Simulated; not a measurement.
# Cu7Si2Ho2Sr, r2SCAN: a self-consistent calculation at fixed positions

Program: an electronic-structure code (development build), plane waves with its own PAW datasets. The cell is a stack of two films. It was generated, and needn't be a real material.

## Input

Lengths are in Å, energies in eV and positions fractional. Keys for the starting density, mixing and convergence are left out.

```yaml
crystal:
  lattice:
    - [6.325792, 0.019229, 0.017918]
    - [-0.01261, -4.189167, 0.03588]
    - [0.024128, -0.073678, 8.68869]
  atoms:
    - { symbol: Cu, position: [0.538152, 0.68511, 0.402158] }
    - { symbol: Cu, position: [0.035394, 0.677296, 0.084911] }
    - { symbol: Si, position: [0.046444, 0.683032, 0.406064] }
    - { symbol: Si, position: [0.532501, 0.672539, 0.078156] }
    - { symbol: Ho, position: [0.28645, 0.175753, 0.243949] }
    - { symbol: Ho, position: [0.782916, 0.173688, 0.256461] }
    - { symbol: Sr, position: [0.201028, 0.275713, 0.874842] }
    - { symbol: Cu, position: [0.440806, 0.76716, 0.650816] }
    - { symbol: Cu, position: [0.692848, 0.761165, 0.881182] }
    - { symbol: Cu, position: [0.955861, 0.785896, 0.660022] }
    - { symbol: Cu, position: [0.204514, 0.264421, 0.564637] }
    - { symbol: Cu, position: [0.698815, 0.285055, 0.731013] }
kpoints:
  mp_grid: { grid: [3, 4, 2], shift: [0.0, 0.5, 0.0] }
magnetization:
  spin_polarized: false
scf:
  occupations: { method: gaussian, width: 0.0349 }
  lower_state_search: standard
hamiltonian:
  pseudopotentials: { kind: paw }
  xc: r2scan
basis:
  ecutwfc: 500
```

## Result

- Free energy: -73905.1258 eV per cell, -6158.7605 eV per atom (its zero depends on the PAW datasets)
- Energy extrapolated to zero smearing: -73905.1113 eV per cell
- Valence electrons: 193
- k-points at the start of the run: 12
- Spin: not polarised

Electrons near each atom are the smooth valence density's integral over a sphere (radii in Å: Cu 1.40, Si 1.40, Ho 1.40, Sr 1.40). The spheres may overlap, only waves up to 11 Å⁻¹ are summed, and the values aren't ionic charges.

| Atom | Electrons |
|---|---|
| Cu 1 | 18.43 |
| Cu 2 | 18.43 |
| Si 3 | 3.28 |
| Si 4 | 3.59 |
| Ho 5 | 19.03 |
| Ho 6 | 18.95 |
| Sr 7 | 8.15 |
| Cu 8 | 18.44 |
| Cu 9 | 18.80 |
| Cu 10 | 18.47 |
| Cu 11 | 18.46 |
| Cu 12 | 18.30 |

Long-wave Fourier components of the smooth valence density, as its integral over the cell times exp(-iG·r), in electrons:

| h k l | d, Å | Re | Im |
|---|---|---|---|
| 0 0 1 | 8.688 | -18.8 | 11.8 |
| 1 0 0 | 6.326 | -4.32 | 7.33 |
| 1 0 1 | 5.128 | 2.83 | 10.7 |
| 1 0 -1 | 5.100 | 31.5 | 18.2 |
| 0 0 2 | 4.344 | -33.1 | -22.3 |
| 0 1 0 | 4.189 | -0.31 | 14.7 |
| 0 1 1 | 3.799 | -23.3 | 1.28 |
| 0 1 -1 | 3.748 | 19.0 | 12.5 |
| 1 0 2 | 3.590 | -18.4 | -54.1 |
| 1 0 -2 | 3.571 | 34.3 | 5.89 |
| 1 -1 0 | 3.502 | 20.0 | 7.05 |
| 1 1 0 | 3.483 | -17.6 | -5.78 |
| 1 -1 -1 | 3.261 | -12.1 | -23.0 |
| 1 1 1 | 3.252 | -8.17 | 20.2 |

This state isn't known to be the ground state.
